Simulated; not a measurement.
# Ag4Y4, r2SCAN: a self-consistent calculation at fixed positions

Program: an electronic-structure code (development build), plane waves with its own PAW datasets. The cell is strained, with displaced atoms. It was generated, and needn't be a real material.

## Input

Lengths are in Å, energies in eV and positions fractional. Keys for the starting density, mixing and convergence are left out.

```yaml
crystal:
  lattice:
    - [7.440056, 3.746882, -0.054908]
    - [0.005825, 7.482115, -0.037339]
    - [-0.018119, -0.018669, 3.766854]
  atoms:
    - { symbol: Ag, position: [0.968575, 0.98013, 0.905022] }
    - { symbol: Ag, position: [0.997333, 0.506585, 0.973631] }
    - { symbol: Ag, position: [0.503175, 0.246067, 0.024309] }
    - { symbol: Ag, position: [0.444124, 0.748062, 0.956875] }
    - { symbol: "Y", position: [0.238597, 0.158011, 0.423182] }
    - { symbol: "Y", position: [0.262305, 0.595188, 0.543079] }
    - { symbol: "Y", position: [0.776436, 0.392166, 0.476396] }
    - { symbol: "Y", position: [0.782689, 0.84869, 0.488226] }
kpoints:
  mp_grid: { grid: [3, 3, 5], shift: [0.0, 0.0, 0.0] }
magnetization:
  spin_polarized: false
scf:
  occupations: { method: fermi_dirac }
  lower_state_search: "off"
hamiltonian:
  pseudopotentials: { kind: paw }
  xc: r2scan
basis:
  ecutwfc: 500
```

## Result

- Free energy: -45855.8826 eV per cell, -5731.9853 eV per atom (its zero depends on the PAW datasets)
- Energy extrapolated to zero smearing: -45855.7979 eV per cell
- Valence electrons: 120
- k-points at the start of the run: 23
- Spin: not polarised

Electrons near each atom are the smooth valence density's integral over a sphere (radii in Å: Ag 1.40, Y 1.40). The spheres may overlap, only waves up to 11 Å⁻¹ are summed, and the values aren't ionic charges.

| Atom | Electrons |
|---|---|
| Ag 1 | 18.11 |
| Ag 2 | 18.23 |
| Ag 3 | 18.06 |
| Ag 4 | 18.06 |
| Y 5 | 8.72 |
| Y 6 | 8.80 |
| Y 7 | 8.73 |
| Y 8 | 8.80 |

Long-wave Fourier components of the smooth valence density, as the integral over the cell of the density times exp(-iG·r), in electrons:

| h k l | d, Å | Re | Im |
|---|---|---|---|
| 1 0 0 | 7.437 | 4.17 | -2.25 |
| 1 1 0 | 6.688 | 1.94 | 7.46 |
| 0 1 0 | 6.680 | -4.27 | 2.10 |
| 2 1 0 | 4.136 | -11.1 | 3.17 |
| 1 -1 0 | 4.130 | -1.91 | 0.23 |
| 0 0 1 | 3.767 | 30.0 | 9.60 |
| 1 2 0 | 3.741 | 31.0 | 13.0 |
| 2 0 0 | 3.718 | 28.7 | 19.7 |
| 1 0 -1 | 3.373 | -3.30 | -10.4 |
| 1 0 1 | 3.347 | -3.51 | 5.47 |
| 2 2 0 | 3.344 | -2.54 | -1.14 |
| 0 2 0 | 3.340 | -1.35 | 1.69 |
| 1 1 -1 | 3.301 | 3.71 | -4.71 |
| 0 1 -1 | 3.287 | 10.8 | -1.30 |

This state isn't known to be the ground state.
